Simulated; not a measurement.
# ReO6YSr2, PBE: a self-consistent calculation at fixed positions

Program: an electronic-structure code (development build), plane waves with its own PAW datasets. The cell is disordered. It was generated, and needn't be a real material.

## Input

Lengths are in Å, energies in eV and positions fractional. Keys for the starting density, mixing and convergence are left out.

```yaml
crystal:
  lattice:
    - [6.234163, 0.126165, -0.388523]
    - [0.693024, 5.126976, -0.791856]
    - [0.228289, 0.237023, 4.576162]
  atoms:
    - { symbol: Re, position: [0.00762, 0.043216, 0.776324] }
    - { symbol: O, position: [0.687772, 0.476753, 0.208134] }
    - { symbol: O, position: [0.116989, 0.978395, 0.310316] }
    - { symbol: O, position: [0.003434, 0.519881, 0.311779] }
    - { symbol: O, position: [0.170994, 0.686843, 0.519605] }
    - { symbol: O, position: [0.369487, 0.854301, 0.421292] }
    - { symbol: O, position: [0.385992, 0.851106, 0.024879] }
    - { symbol: "Y", position: [0.313371, 0.401729, 0.980737] }
    - { symbol: Sr, position: [0.700609, 0.016973, 0.269848] }
    - { symbol: Sr, position: [0.745201, 0.571376, 0.721452] }
kpoints:
  mp_grid: { grid: [3, 4, 4], shift: [0.5, 0.5, 0.0] }
magnetization:
  spin_polarized: false
scf:
  occupations: { method: fermi_dirac }
  lower_state_search: "off"
hamiltonian:
  pseudopotentials: { kind: paw }
  xc: pbe
basis:
  ecutwfc: 420
```

## Result

- Free energy: -25195.3770 eV per cell, -2519.5377 eV per atom (its zero depends on the PAW datasets)
- Energy extrapolated to zero smearing: -25195.2418 eV per cell
- Valence electrons: 82
- k-points at the start of the run: 24
- Spin: not polarised

Electrons near each atom are the smooth valence density's integral over a sphere (radii in Å: Re 1.40, O 0.95, Y 1.40, Sr 1.40). The spheres may overlap, only waves up to 11 Å⁻¹ are summed, and the values aren't ionic charges.

| Atom | Electrons |
|---|---|
| Re 1 | 13.40 |
| O 2 | 5.58 |
| O 3 | 5.49 |
| O 4 | 5.47 |
| O 5 | 5.51 |
| O 6 | 5.45 |
| O 7 | 5.49 |
| Y 8 | 8.74 |
| Sr 9 | 8.27 |
| Sr 10 | 8.27 |

Long-wave Fourier components of the smooth valence density, as its integral over the cell times exp(-iG·r), in electrons:

| h k l | d, Å | Re | Im |
|---|---|---|---|
| 1 0 0 | 6.166 | 9.01 | -4.22 |
| 0 1 0 | 5.143 | 4.64 | 8.72 |
| 0 0 1 | 4.568 | 0.26 | -5.56 |
| 1 1 0 | 4.305 | 11.1 | -9.10 |
| 1 0 1 | 3.677 | -6.75 | 6.28 |
| 1 -1 0 | 3.670 | 0.38 | -2.01 |
| 1 0 -1 | 3.663 | -8.08 | -8.54 |
| 0 1 -1 | 3.585 | -4.70 | -9.58 |
| 0 1 1 | 3.268 | 0.09 | -6.98 |
| 1 1 -1 | 3.258 | -4.07 | -4.62 |
| 2 0 0 | 3.083 | -4.55 | -2.87 |
| 1 1 1 | 3.021 | 0.72 | 5.70 |
| 1 -1 1 | 2.962 | 8.83 | 19.0 |
| 2 1 0 | 2.854 | 9.03 | -2.36 |

This state isn't known to be the ground state.
